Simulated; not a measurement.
# Sn2Ti2Ni4, PBEsol with spin-orbit coupling: a self-consistent calculation at fixed positions

Program: an electronic-structure code (development build), plane waves with its own PAW datasets. The cell is a known structure type with other elements put in, at an estimated volume. It was generated, and needn't be a real material.

## Input

Lengths are in Å, energies in eV and positions fractional. Keys for the starting density, mixing and convergence are left out.

```yaml
crystal:
  lattice:
    - [3.004302, 6.008604, 3.004302]
    - [3.004302, 0.0, 3.004302]
    - [-3.004302, 0.0, 3.004302]
  atoms:
    - { symbol: Sn, position: [0.0, 0.5, 0.5] }
    - { symbol: Sn, position: [0.5, 0.5, 0.0] }
    - { symbol: Ti, position: [0.0, 0.0, 0.0], spin: 1, spin_axis: [-0.70711, 0.0, 0.70711] }
    - { symbol: Ti, position: [0.5, 0.0, 0.5], spin: 1, spin_axis: [-0.70711, 0.0, 0.70711] }
    - { symbol: Ni, position: [0.25, 0.25, 0.0], spin: 2, spin_axis: [-0.70711, 0.0, 0.70711] }
    - { symbol: Ni, position: [0.75, 0.25, 0.5], spin: 2, spin_axis: [-0.70711, 0.0, 0.70711] }
    - { symbol: Ni, position: [0.25, 0.75, 0.5], spin: 2, spin_axis: [-0.70711, 0.0, 0.70711] }
    - { symbol: Ni, position: [0.75, 0.75, 0.0], spin: 2, spin_axis: [-0.70711, 0.0, 0.70711] }
kpoints:
  mp_grid: { grid: [3, 5, 4], shift: [0.0, 0.0, 0.5] }
magnetization:
  noncollinear: true
  spin_orbit: true
scf:
  occupations: { method: fermi_dirac }
hamiltonian:
  pseudopotentials: { kind: paw_fr }
  xc: pbesol
basis:
  ecutwfc: 420
```

## Result

- Free energy: -40076.7061 eV per cell, -5009.5883 eV per atom (its zero depends on the PAW datasets)
- Energy extrapolated to zero smearing: -40076.6293 eV per cell
- Valence electrons: 124
- k-points at the start of the run: 16
- Spin: spinor wavefunctions, with every site's spin moment under 0.01 μB

Electrons near each atom are the smooth valence density's integral over a sphere (radii in Å: Sn 1.40, Ti 1.40, Ni 1.38). The spheres may overlap, only waves up to 11 Å⁻¹ are summed, and the values aren't ionic charges.

| Atom | Electrons |
|---|---|
| Sn 1 | 12.74 |
| Sn 2 | 12.74 |
| Ti 3 | 11.15 |
| Ti 4 | 11.15 |
| Ni 5 | 17.97 |
| Ni 6 | 17.97 |
| Ni 7 | 17.97 |
| Ni 8 | 17.97 |

Long-wave Fourier components of the smooth valence density, as its integral over the cell times exp(-iG·r), in electrons:

| h k l | d, Å | Re | Im |
|---|---|---|---|
| 1 0 -1 | 3.469 | -2.10 | 0.00 |
| 2 1 0 | 3.469 | -2.10 | 0.00 |
| 0 1 0 | 3.469 | -2.10 | 0.00 |
| 1 0 1 | 3.469 | -2.10 | 0.00 |
| 1 1 -1 | 3.004 | -23.7 | 0.00 |
| 1 1 1 | 3.004 | -23.7 | 0.00 |
| 2 0 0 | 3.004 | -23.7 | 0.00 |
| 2 2 0 | 2.124 | 65.5 | 0.00 |
| 3 1 1 | 2.124 | 65.5 | 0.00 |
| 3 1 -1 | 2.124 | 65.5 | 0.00 |
| 0 0 2 | 2.124 | 65.5 | 0.00 |
| 1 -1 -1 | 2.124 | 65.5 | 0.00 |
| 1 -1 1 | 2.124 | 65.5 | 0.00 |
| 3 2 1 | 1.812 | -0.69 | 0.00 |

This state isn't known to be the ground state.
